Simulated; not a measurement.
# Ta2Pt4Tl2I2, r2SCAN: a self-consistent calculation at fixed positions

Program: an electronic-structure code (development build), plane waves with its own PAW datasets. The cell is a stack of two films. It was generated, and needn't be a real material.

## Input

Lengths are in Å, energies in eV and positions fractional. Keys for the starting density, mixing and convergence are left out.

```yaml
crystal:
  lattice:
    - [4.762146, 0.004555, 0.042146]
    - [2.387297, 6.355538, 0.074598]
    - [0.08022, 0.074572, 8.963713]
  atoms:
    - { symbol: Ta, position: [0.070419, 0.685155, 0.094533] }
    - { symbol: Ta, position: [0.526649, 0.948861, 0.256853] }
    - { symbol: Pt, position: [0.279577, 0.357639, 0.30711] }
    - { symbol: Pt, position: [0.398072, 0.231567, 0.043707] }
    - { symbol: Pt, position: [0.954175, 0.090277, 0.153021] }
    - { symbol: Pt, position: [0.69004, 0.539219, 0.200721] }
    - { symbol: Tl, position: [0.799224, 0.97146, 0.562487] }
    - { symbol: Tl, position: [0.036981, 0.538347, 0.848112] }
    - { symbol: I, position: [0.570586, 0.527396, 0.568668] }
    - { symbol: I, position: [0.264085, 0.038275, 0.843604] }
kpoints:
  mp_grid: { grid: [4, 3, 2], shift: [0.5, 0.0, 0.0] }
magnetization:
  spin_polarized: false
scf:
  occupations: { method: fermi_dirac }
  lower_state_search: "off"
hamiltonian:
  pseudopotentials: { kind: paw }
  xc: r2scan
basis:
  ecutwfc: 500
```

## Result

- Free energy: -108006.4090 eV per cell, -10800.6409 eV per atom (its zero depends on the PAW datasets)
- Energy extrapolated to zero smearing: -108006.2944 eV per cell
- Valence electrons: 158
- k-points at the start of the run: 12
- Spin: not polarised

Electrons near each atom are the smooth valence density's integral over a sphere (radii in Å: Ta 1.40, Pt 1.40, Tl 1.40, I 1.40). The spheres may overlap, only waves up to 11 Å⁻¹ are summed, and the values aren't ionic charges.

| Atom | Electrons |
|---|---|
| Ta 1 | 11.19 |
| Ta 2 | 11.10 |
| Pt 3 | 17.02 |
| Pt 4 | 17.30 |
| Pt 5 | 17.09 |
| Pt 6 | 17.04 |
| Tl 7 | 11.17 |
| Tl 8 | 11.40 |
| I 9 | 15.02 |
| I 10 | 15.17 |

Long-wave Fourier components of the smooth valence density, as its integral over the cell times exp(-iG·r), in electrons:

| h k l | d, Å | Re | Im |
|---|---|---|---|
| 0 0 1 | 8.962 | 24.8 | -34.9 |
| 0 1 0 | 6.353 | -4.27 | -16.0 |
| 0 1 1 | 5.224 | -1.69 | -4.69 |
| 0 1 -1 | 5.142 | 19.9 | -16.3 |
| 0 0 2 | 4.481 | -13.8 | -23.2 |
| 1 1 0 | 4.461 | -12.9 | 4.63 |
| 1 0 0 | 4.456 | -7.29 | -8.05 |
| 1 1 1 | 4.030 | -8.27 | 2.80 |
| 1 0 1 | 4.007 | 21.4 | -14.9 |
| 1 0 -1 | 3.973 | 8.75 | -26.4 |
| 1 1 -1 | 3.958 | -20.4 | -0.64 |
| 0 1 2 | 3.691 | 6.66 | 0.08 |
| 0 1 -2 | 3.633 | -4.05 | -1.17 |
| 1 1 2 | 3.198 | 12.8 | -10.9 |

This state isn't known to be the ground state.
